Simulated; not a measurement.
# B16P15, PBE: a self-consistent calculation at fixed positions

Program: an electronic-structure code (development build), plane waves with its own PAW datasets. The cell is a crystal's, with a point defect. It was generated, and needn't be a real material.

## Input

Lengths are in Å, energies in eV and positions fractional. Keys for the starting density, mixing and convergence are left out.

```yaml
crystal:
  lattice:
    - [-4.5660535, 4.5660535, 4.5660535]
    - [4.5660535, -4.5660535, 4.5660535]
    - [4.5660535, 4.5660535, -4.5660535]
  atoms:
    - { symbol: B, position: [0.0, 0.0, 0.0], spin: 0.25 }
    - { symbol: B, position: [0.0, 0.25, 0.75], spin: 0.25 }
    - { symbol: B, position: [0.0, 0.5, 0.5] }
    - { symbol: B, position: [0.0, 0.75, 0.25] }
    - { symbol: B, position: [0.25, 0.0, 0.75], spin: 0.25 }
    - { symbol: B, position: [0.25, 0.25, 0.5] }
    - { symbol: B, position: [0.25, 0.5, 0.25] }
    - { symbol: B, position: [0.25, 0.75, 0.0] }
    - { symbol: B, position: [0.5, 0.0, 0.5] }
    - { symbol: B, position: [0.5, 0.25, 0.25] }
    - { symbol: B, position: [0.5, 0.5, 0.0] }
    - { symbol: B, position: [0.5, 0.75, 0.75] }
    - { symbol: B, position: [0.75, 0.0, 0.25] }
    - { symbol: B, position: [0.75, 0.25, 0.0] }
    - { symbol: B, position: [0.75, 0.5, 0.75] }
    - { symbol: B, position: [0.75, 0.75, 0.5], spin: 0.25 }
    - { symbol: P, position: [0.25, 0.25, 0.25] }
    - { symbol: P, position: [0.25, 0.5, 0.0] }
    - { symbol: P, position: [0.25, 0.75, 0.75] }
    - { symbol: P, position: [0.25, 0.0, 0.5] }
    - { symbol: P, position: [0.5, 0.25, 0.0] }
    - { symbol: P, position: [0.5, 0.5, 0.75] }
    - { symbol: P, position: [0.5, 0.75, 0.5] }
    - { symbol: P, position: [0.5, 0.0, 0.25] }
    - { symbol: P, position: [0.75, 0.25, 0.75] }
    - { symbol: P, position: [0.75, 0.5, 0.5] }
    - { symbol: P, position: [0.75, 0.75, 0.25] }
    - { symbol: P, position: [0.75, 0.0, 0.0] }
    - { symbol: P, position: [0.0, 0.25, 0.5] }
    - { symbol: P, position: [0.0, 0.5, 0.25] }
    - { symbol: P, position: [0.0, 0.75, 0.0] }
kpoints:
  mp_grid: { grid: [3, 3, 3], shift: [0.0, 0.0, 0.0] }
magnetization:
  spin_polarized: true
scf:
  occupations: { method: fermi_dirac }
hamiltonian:
  pseudopotentials: { kind: paw }
  xc: pbe
basis:
  ecutwfc: 420
```

## Result

- Free energy: -13837.3724 eV per cell, -446.3669 eV per atom (its zero depends on the PAW datasets)
- Energy extrapolated to zero smearing: -13837.2858 eV per cell
- Valence electrons: 123
- k-points at the start of the run: 4
- Spin: collinear
- Total spin moment of the cell: about 0.6 μB

Electrons near each atom are the smooth valence density's integral over a sphere (radii in Å: B 1.15, P 1.39). The spheres may overlap, only waves up to 11 Å⁻¹ are summed, and the values aren't ionic charges. The spin moments are the program's own, from other spheres that don't overlap.

| Atom | Electrons | Spin moment, μB |
|---|---|---|
| B 1 | 2.90 | 0.05 |
| B 2 | 2.90 | 0.05 |
| B 3 | 3.24 | 0.00 |
| B 4 | 3.24 | 0.00 |
| B 5 | 2.90 | 0.05 |
| B 6 | 3.24 | 0.00 |
| B 7 | 3.24 | 0.00 |
| B 8 | 3.24 | 0.00 |
| B 9 | 3.24 | 0.00 |
| B 10 | 3.24 | 0.00 |
| B 11 | 3.24 | 0.00 |
| B 12 | 3.24 | 0.00 |
| B 13 | 3.24 | 0.00 |
| B 14 | 3.24 | 0.00 |
| B 15 | 3.24 | 0.00 |
| B 16 | 2.90 | 0.05 |
| P 17 | 5.15 | 0.00 |
| P 18 | 5.15 | 0.00 |
| P 19 | 5.15 | 0.00 |
| P 20 | 5.15 | 0.00 |
| P 21 | 5.15 | 0.00 |
| P 22 | 5.15 | 0.00 |
| P 23 | 5.15 | 0.00 |
| P 24 | 5.15 | 0.00 |
| P 25 | 5.15 | 0.00 |
| P 26 | 5.15 | 0.00 |
| P 27 | 5.15 | 0.00 |
| P 28 | 5.15 | 0.00 |
| P 29 | 5.15 | 0.00 |
| P 30 | 5.15 | 0.00 |
| P 31 | 5.15 | 0.00 |

Long-wave Fourier components of the smooth valence density, as its integral over the cell times exp(-iG·r), in electrons:

| h k l | d, Å | Re | Im |
|---|---|---|---|
| 1 0 -1 | 6.457 | 0.00 | 3.95 |
| 1 -1 0 | 6.457 | -3.95 | 0.00 |
| 0 0 1 | 6.457 | 0.00 | -3.95 |
| 0 1 0 | 6.457 | -3.95 | 0.00 |
| 0 1 -1 | 6.457 | 0.00 | 3.95 |
| 1 0 0 | 6.457 | -3.95 | 0.00 |
| 1 -1 -1 | 4.566 | 0.00 | 3.16 |
| 1 1 -1 | 4.566 | 0.00 | 3.16 |
| 1 -1 1 | 4.566 | 0.00 | -3.16 |
| 1 0 -2 | 3.728 | 2.54 | -0.10 |
| 1 -2 0 | 3.728 | -2.54 | 0.10 |
| 2 -1 -1 | 3.728 | -0.10 | 2.54 |
| 1 -2 1 | 3.728 | -0.10 | -2.54 |
| 2 -1 0 | 3.728 | -2.54 | -0.10 |

This state isn't known to be the ground state.
